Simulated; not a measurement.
# Sb2Ca4, r2SCAN: a self-consistent calculation at fixed positions

Program: an electronic-structure code (development build), plane waves with its own PAW datasets. The cell matches entry 2106328 of the Crystallography Open Database, at 0.981 times its volume per atom.

## Input

Lengths are in Å, energies in eV and positions fractional. Keys for the starting density, mixing and convergence are left out.

```yaml
crystal:
  lattice:
    - [-2.3297175, 2.3297175, 8.1415927]
    - [2.3297175, -2.3297175, 8.1415927]
    - [2.3297175, 2.3297175, -8.1415927]
  atoms:
    - { symbol: Sb, position: [0.1322, 0.1322, 0.0] }
    - { symbol: Ca, position: [0.658, 0.658, 0.0] }
    - { symbol: Ca, position: [0.3238, 0.3238, 0.0] }
    - { symbol: Ca, position: [0.5, 0.0, 0.5] }
    - { symbol: Ca, position: [0.0, 0.5, 0.5] }
    - { symbol: Sb, position: [0.8549, 0.8549, 0.0] }
kpoints:
  mp_grid: { grid: [4, 4, 6], shift: [0.0, 0.0, 0.0] }
magnetization:
  spin_polarized: false
scf:
  occupations: { method: fermi_dirac }
  lower_state_search: "off"
hamiltonian:
  pseudopotentials: { kind: paw }
  xc: r2scan
basis:
  ecutwfc: 500
```

## Result

- Free energy: -20291.0455 eV per cell, -3381.8409 eV per atom (its zero depends on the PAW datasets)
- Energy extrapolated to zero smearing: -20291.0308 eV per cell
- Valence electrons: 70
- k-points at the start of the run: 34
- Spin: not polarised

Electrons near each atom are the smooth valence density's integral over a sphere (radii in Å: Sb 1.40, Ca 1.40). The spheres may overlap, only waves up to 11 Å⁻¹ are summed, and the values aren't ionic charges.

| Atom | Electrons |
|---|---|
| Sb 1 | 13.32 |
| Ca 2 | 8.39 |
| Ca 3 | 8.36 |
| Ca 4 | 8.50 |
| Ca 5 | 8.50 |
| Sb 6 | 13.25 |

Long-wave Fourier components of the smooth valence density, as the integral over the cell of the density times exp(-iG·r), in electrons:

| h k l | d, Å | Re | Im |
|---|---|---|---|
| 1 1 -1 | 8.142 | 4.33 | -1.39 |
| 0 1 0 | 4.480 | 7.66 | 0.21 |
| 0 1 -1 | 4.480 | 7.66 | 0.21 |
| 1 0 0 | 4.480 | 7.66 | 0.21 |
| 1 0 -1 | 4.480 | 7.66 | 0.21 |
| 2 2 -2 | 4.071 | -13.3 | -4.96 |
| 1 2 -2 | 3.535 | -5.18 | 0.03 |
| 1 2 -1 | 3.535 | -5.18 | 0.03 |
| 2 1 -2 | 3.535 | -5.18 | 0.03 |
| 2 1 -1 | 3.535 | -5.18 | 0.03 |
| 0 0 1 | 3.295 | 19.4 | 0.00 |
| 1 -1 0 | 3.295 | 19.4 | 0.00 |
| 0 2 -1 | 3.054 | -19.9 | -0.94 |
| 1 1 0 | 3.054 | -19.9 | -0.94 |

This state isn't known to be the ground state.
